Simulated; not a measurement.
# O8Te2Se2, PBE: a self-consistent calculation at fixed positions

Program: an electronic-structure code (development build), plane waves with its own PAW datasets. The cell is a slab in vacuum. It was generated, and needn't be a real material.

## Input

Lengths are in Å, energies in eV and positions fractional. Keys for the starting density, mixing and convergence are left out.

```yaml
crystal:
  lattice:
    - [7.398131, 0.0, 0.0]
    - [-3.156004, 6.705081, 0.0]
    - [0.0, 0.0, 14.458506]
  atoms:
    - { symbol: O, position: [0.756809, 0.545372, 0.023357] }
    - { symbol: Te, position: [0.986913, 0.76904, 0.114028] }
    - { symbol: O, position: [0.200264, 0.712836, 0.023388] }
    - { symbol: O, position: [0.029173, 0.919432, 0.012174] }
    - { symbol: O, position: [0.205778, 0.988747, 0.189749] }
    - { symbol: O, position: [0.583315, 0.085421, 0.152174] }
    - { symbol: Se, position: [0.334475, 0.59102, 0.039616] }
    - { symbol: Te, position: [0.602544, 0.831715, 0.24835] }
    - { symbol: O, position: [0.793356, 0.885877, 0.139223] }
    - { symbol: O, position: [0.395149, 0.610965, 0.148957] }
    - { symbol: O, position: [0.125991, 0.354499, 0.063986] }
    - { symbol: Se, position: [0.407284, 0.158685, 0.166984] }
kpoints:
  mp_grid: { grid: [3, 3, 1], shift: [0.5, 0.0, 0.0] }
magnetization:
  spin_polarized: false
scf:
  occupations: { method: cold, width: 0.0103 }
  lower_state_search: "off"
hamiltonian:
  pseudopotentials: { kind: paw }
  xc: pbe
basis:
  ecutwfc: 420
```

## Result

- Free energy: -29417.1341 eV per cell, -2451.4278 eV per atom (its zero depends on the PAW datasets)
- Energy extrapolated to zero smearing: -29417.1341 eV per cell
- Valence electrons: 112
- k-points at the start of the run: 5
- Spin: not polarised

Electrons near each atom are the smooth valence density's integral over a sphere (radii in Å: O 0.95, Te 1.40, Se 1.40). The spheres may overlap, only waves up to 11 Å⁻¹ are summed, and the values aren't ionic charges.

| Atom | Electrons |
|---|---|
| O 1 | 5.29 |
| Te 2 | 14.64 |
| O 3 | 5.83 |
| O 4 | 5.59 |
| O 5 | 6.02 |
| O 6 | 5.71 |
| Se 7 | 17.00 |
| Te 8 | 13.92 |
| O 9 | 5.61 |
| O 10 | 5.79 |
| O 11 | 5.47 |
| Se 12 | 17.03 |

Long-wave Fourier components of the smooth valence density, as the integral over the cell of the density times exp(-iG·r), in electrons:

| h k l | d, Å | Re | Im |
|---|---|---|---|
| 0 0 1 | 14.459 | 71.2 | -67.0 |
| 0 0 2 | 7.229 | 5.33 | -62.6 |
| 0 1 0 | 6.705 | 9.25 | 31.7 |
| 1 0 0 | 6.694 | -11.0 | -16.1 |
| 1 -1 0 | 6.252 | 6.42 | -0.70 |
| 0 1 1 | 6.083 | 9.08 | 1.99 |
| 0 1 -1 | 6.083 | -21.6 | 38.4 |
| 1 0 1 | 6.074 | 0.80 | -1.36 |
| 1 0 -1 | 6.074 | 8.43 | -34.5 |
| 1 -1 1 | 5.738 | 2.09 | -8.69 |
| 1 -1 -1 | 5.738 | 4.46 | 0.35 |
| 0 1 2 | 4.916 | -18.1 | 0.80 |
| 0 1 -2 | 4.916 | -37.9 | 14.7 |
| 1 0 2 | 4.912 | 10.2 | -11.5 |

This state isn't known to be the ground state.
